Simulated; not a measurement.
# FeGe7O16, PBE: a self-consistent calculation at fixed positions

Program: an electronic-structure code (development build), plane waves with its own PAW datasets. The cell is a crystal's, with a point defect. It was generated, and needn't be a real material.

## Input

Lengths are in Å, energies in eV and positions fractional. Keys for the starting density, mixing and convergence are left out.

```yaml
crystal:
  lattice:
    - [4.39740825, 4.39740825, 0.0]
    - [-4.39740825, 4.39740825, 0.0]
    - [0.0, 0.0, 5.80457888]
  atoms:
    - { symbol: Fe, position: [0.0, 0.0, 0.0], spin: 4.0 }
    - { symbol: Ge, position: [0.0, 0.0, 0.5] }
    - { symbol: Ge, position: [0.5, 0.5, 0.0] }
    - { symbol: Ge, position: [0.5, 0.5, 0.5] }
    - { symbol: Ge, position: [0.5, 0.0, 0.25] }
    - { symbol: Ge, position: [0.5, 0.0, 0.75] }
    - { symbol: Ge, position: [0.0, 0.5, 0.25] }
    - { symbol: Ge, position: [0.0, 0.5, 0.75] }
    - { symbol: O, position: [0.304, 0.0, 0.0] }
    - { symbol: O, position: [0.304, 0.0, 0.5] }
    - { symbol: O, position: [0.804, 0.5, 0.0] }
    - { symbol: O, position: [0.804, 0.5, 0.5] }
    - { symbol: O, position: [0.696, 0.0, 0.0] }
    - { symbol: O, position: [0.696, 0.0, 0.5] }
    - { symbol: O, position: [0.196, 0.5, 0.0] }
    - { symbol: O, position: [0.196, 0.5, 0.5] }
    - { symbol: O, position: [0.5, 0.696, 0.25] }
    - { symbol: O, position: [0.5, 0.696, 0.75] }
    - { symbol: O, position: [0.0, 0.196, 0.25] }
    - { symbol: O, position: [0.0, 0.196, 0.75] }
    - { symbol: O, position: [0.5, 0.304, 0.25] }
    - { symbol: O, position: [0.5, 0.304, 0.75] }
    - { symbol: O, position: [0.0, 0.804, 0.25] }
    - { symbol: O, position: [0.0, 0.804, 0.75] }
kpoints:
  mp_grid: { grid: [3, 3, 3], shift: [0.0, 0.0, 0.0] }
magnetization:
  spin_polarized: true
scf:
  occupations: { method: fermi_dirac }
hamiltonian:
  pseudopotentials: { kind: paw }
  xc: pbe
basis:
  ecutwfc: 420
```

## Result

- Free energy: -43621.3007 eV per cell, -1817.5542 eV per atom (its zero depends on the PAW datasets)
- Energy extrapolated to zero smearing: -43621.2853 eV per cell
- Valence electrons: 210
- k-points at the start of the run: 8
- Spin: collinear

Electrons near each atom are the smooth valence density's integral over a sphere (radii in Å: Fe 1.40, Ge 1.40, O 0.95). The spheres may overlap, only waves up to 11 Å⁻¹ are summed, and the values aren't ionic charges. The spin moments are the program's own, from other spheres that don't overlap.

| Atom | Electrons | Spin moment, μB |
|---|---|---|
| Fe 1 | 16.99 | 1.51 |
| Ge 2 | 14.47 | 0.00 |
| Ge 3 | 14.46 | 0.00 |
| Ge 4 | 14.45 | 0.00 |
| Ge 5 | 14.45 | 0.00 |
| Ge 6 | 14.45 | 0.00 |
| Ge 7 | 14.45 | 0.00 |
| Ge 8 | 14.45 | 0.00 |
| O 9 | 5.78 | 0.04 |
| O 10 | 5.82 | 0.01 |
| O 11 | 5.82 | 0.00 |
| O 12 | 5.82 | 0.00 |
| O 13 | 5.78 | 0.04 |
| O 14 | 5.82 | 0.01 |
| O 15 | 5.82 | 0.00 |
| O 16 | 5.82 | 0.00 |
| O 17 | 5.82 | 0.01 |
| O 18 | 5.82 | 0.01 |
| O 19 | 5.78 | 0.04 |
| O 20 | 5.78 | 0.04 |
| O 21 | 5.82 | 0.01 |
| O 22 | 5.82 | 0.01 |
| O 23 | 5.78 | 0.04 |
| O 24 | 5.78 | 0.04 |

Long-wave Fourier components of the smooth valence density, as its integral over the cell times exp(-iG·r), in electrons:

| h k l | d, Å | Re | Im |
|---|---|---|---|
| 0 1 0 | 6.219 | 2.03 | 0.00 |
| 1 0 0 | 6.219 | 2.07 | 0.00 |
| 0 0 1 | 5.805 | 2.05 | 0.00 |
| 1 1 0 | 4.397 | 2.00 | 0.00 |
| 1 -1 0 | 4.397 | 2.00 | 0.00 |
| 0 1 1 | 4.243 | 1.92 | 0.00 |
| 0 1 -1 | 4.243 | 1.92 | 0.00 |
| 1 0 1 | 4.243 | 2.02 | 0.00 |
| 1 0 -1 | 4.243 | 2.02 | 0.00 |
| 1 1 1 | 3.505 | 1.89 | 0.00 |
| 1 1 -1 | 3.505 | 1.89 | 0.00 |
| 1 -1 1 | 3.505 | 1.89 | 0.00 |
| 1 -1 -1 | 3.505 | 1.89 | 0.00 |
| 0 2 0 | 3.109 | 86.6 | 0.00 |

This state isn't known to be the ground state.
